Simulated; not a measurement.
# Os4Gd2, PBE: a self-consistent calculation at fixed positions

Program: an electronic-structure code (development build), plane waves with its own PAW datasets. The cell is a known structure type with other elements put in, at an estimated volume. It was generated, and needn't be a real material.

## Input

Lengths are in Å, energies in eV and positions fractional. Keys for the starting density, mixing and convergence are left out.

```yaml
crystal:
  lattice:
    - [0.0, 3.9159, 3.9159]
    - [3.9159, 0.0, 3.9159]
    - [3.9159, 3.9159, 0.0]
  atoms:
    - { symbol: Os, position: [0.625, 0.625, 0.625] }
    - { symbol: Os, position: [0.125, 0.625, 0.625] }
    - { symbol: Os, position: [0.625, 0.625, 0.125] }
    - { symbol: Os, position: [0.625, 0.125, 0.625] }
    - { symbol: Gd, position: [0.0, 0.0, 0.0] }
    - { symbol: Gd, position: [0.25, 0.25, 0.25] }
kpoints:
  mp_grid: { grid: [4, 4, 4], shift: [0.0, 0.0, 0.0] }
magnetization:
  spin_polarized: false
scf:
  occupations: { method: fermi_dirac }
  lower_state_search: "off"
hamiltonian:
  pseudopotentials: { kind: paw }
  xc: pbe
basis:
  ecutwfc: 420
```

## Result

- Free energy: -64189.3232 eV per cell, -10698.2205 eV per atom (its zero depends on the PAW datasets)
- Energy extrapolated to zero smearing: -64188.5285 eV per cell
- Valence electrons: 100
- k-points at the start of the run: 8
- Spin: not polarised

Electrons near each atom are the smooth valence density's integral over a sphere (radii in Å: Os 1.40, Gd 1.40). The spheres may overlap, only waves up to 11 Å⁻¹ are summed, and the values aren't ionic charges.

| Atom | Electrons |
|---|---|
| Os 1 | 14.72 |
| Os 2 | 14.72 |
| Os 3 | 14.72 |
| Os 4 | 14.72 |
| Gd 5 | 15.86 |
| Gd 6 | 15.86 |

Long-wave Fourier components of the smooth valence density, as the integral over the cell of the density times exp(-iG·r), in electrons:

| h k l | d, Å | Re | Im |
|---|---|---|---|
| 0 1 0 | 4.522 | -3.60 | 3.60 |
| 1 0 0 | 4.522 | -3.60 | 3.60 |
| 1 1 1 | 4.522 | -3.60 | -3.60 |
| 0 0 1 | 4.522 | -3.60 | 3.60 |
| 1 -1 0 | 2.769 | 19.4 | 0.00 |
| 1 2 1 | 2.769 | 19.4 | 0.00 |
| 2 1 1 | 2.769 | 19.4 | 0.00 |
| 0 1 -1 | 2.769 | 19.4 | 0.00 |
| 1 0 -1 | 2.769 | 19.4 | 0.00 |
| 1 1 2 | 2.769 | 19.4 | 0.00 |
| 0 2 1 | 2.361 | 17.7 | 17.7 |
| 1 1 -1 | 2.361 | 17.7 | -17.7 |
| 1 2 0 | 2.361 | 17.7 | 17.7 |
| 1 -1 1 | 2.361 | 17.7 | -17.7 |

This state isn't known to be the ground state. Spin polarisation was switched off, and a magnetic state may lie much lower.
